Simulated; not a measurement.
# Co2Li2P2, r2SCAN: a self-consistent calculation at fixed positions

Program: an electronic-structure code (development build), plane waves with its own PAW datasets. The cell is a known structure type with other elements put in, then strained and with its atoms displaced. It was generated, and needn't be a real material.

## Input

Lengths are in Å, energies in eV and positions fractional. Keys for the starting density, mixing and convergence are left out.

```yaml
crystal:
  lattice:
    - [3.744518, 0.008474, 0.020866]
    - [0.008474, 3.802932, -0.015602]
    - [0.034049, -0.02546, 6.161503]
  atoms:
    - { symbol: Co, position: [0.989719, 0.996609, 0.004888] }
    - { symbol: Co, position: [0.502436, 0.500334, 0.986463] }
    - { symbol: Li, position: [0.503092, 0.001561, 0.770145] }
    - { symbol: Li, position: [0.024756, 0.505247, 0.248076] }
    - { symbol: P, position: [0.490381, 0.018579, 0.231538] }
    - { symbol: P, position: [0.966246, 0.485809, 0.761062] }
kpoints:
  mp_grid: { grid: [5, 5, 3], shift: [0.0, 0.5, 0.5] }
magnetization:
  spin_polarized: false
scf:
  occupations: { method: gaussian, width: 0.2543 }
  lower_state_search: "off"
hamiltonian:
  pseudopotentials: { kind: paw }
  xc: r2scan
basis:
  ecutwfc: 500
```

## Result

- Free energy: -12193.7007 eV per cell, -2032.2834 eV per atom (its zero depends on the PAW datasets)
- Energy extrapolated to zero smearing: -12193.6398 eV per cell
- Valence electrons: 50
- k-points at the start of the run: 38
- Spin: not polarised

Electrons near each atom are the smooth valence density's integral over a sphere (radii in Å: Co 1.39, Li 1.40, P 1.39). The spheres may overlap, only waves up to 11 Å⁻¹ are summed, and the values aren't ionic charges.

| Atom | Electrons |
|---|---|
| Co 1 | 17.03 |
| Co 2 | 17.07 |
| Li 3 | 3.20 |
| Li 4 | 3.05 |
| P 5 | 4.57 |
| P 6 | 4.62 |

Long-wave Fourier components of the smooth valence density, as its integral over the cell times exp(-iG·r), in electrons:

| h k l | d, Å | Re | Im |
|---|---|---|---|
| 0 0 1 | 6.161 | 32.5 | 0.85 |
| 0 1 0 | 3.803 | 0.00 | -0.19 |
| 1 0 0 | 3.744 | -0.12 | 1.23 |
| 0 1 -1 | 3.248 | 0.32 | 2.03 |
| 0 1 1 | 3.224 | 0.39 | -1.45 |
| 1 0 1 | 3.216 | -1.20 | -0.30 |
| 1 0 -1 | 3.184 | 0.57 | 2.49 |
| 0 0 2 | 3.080 | 18.0 | 1.65 |
| 1 1 0 | 2.674 | 17.7 | 0.86 |
| 1 -1 0 | 2.662 | 17.6 | 0.18 |
| 1 -1 1 | 2.456 | 22.1 | 0.90 |
| 1 1 1 | 2.455 | 22.5 | 1.40 |
| 1 1 -1 | 2.451 | 21.2 | 0.12 |
| 1 -1 -1 | 2.432 | 21.6 | -0.30 |

This state isn't known to be the ground state.
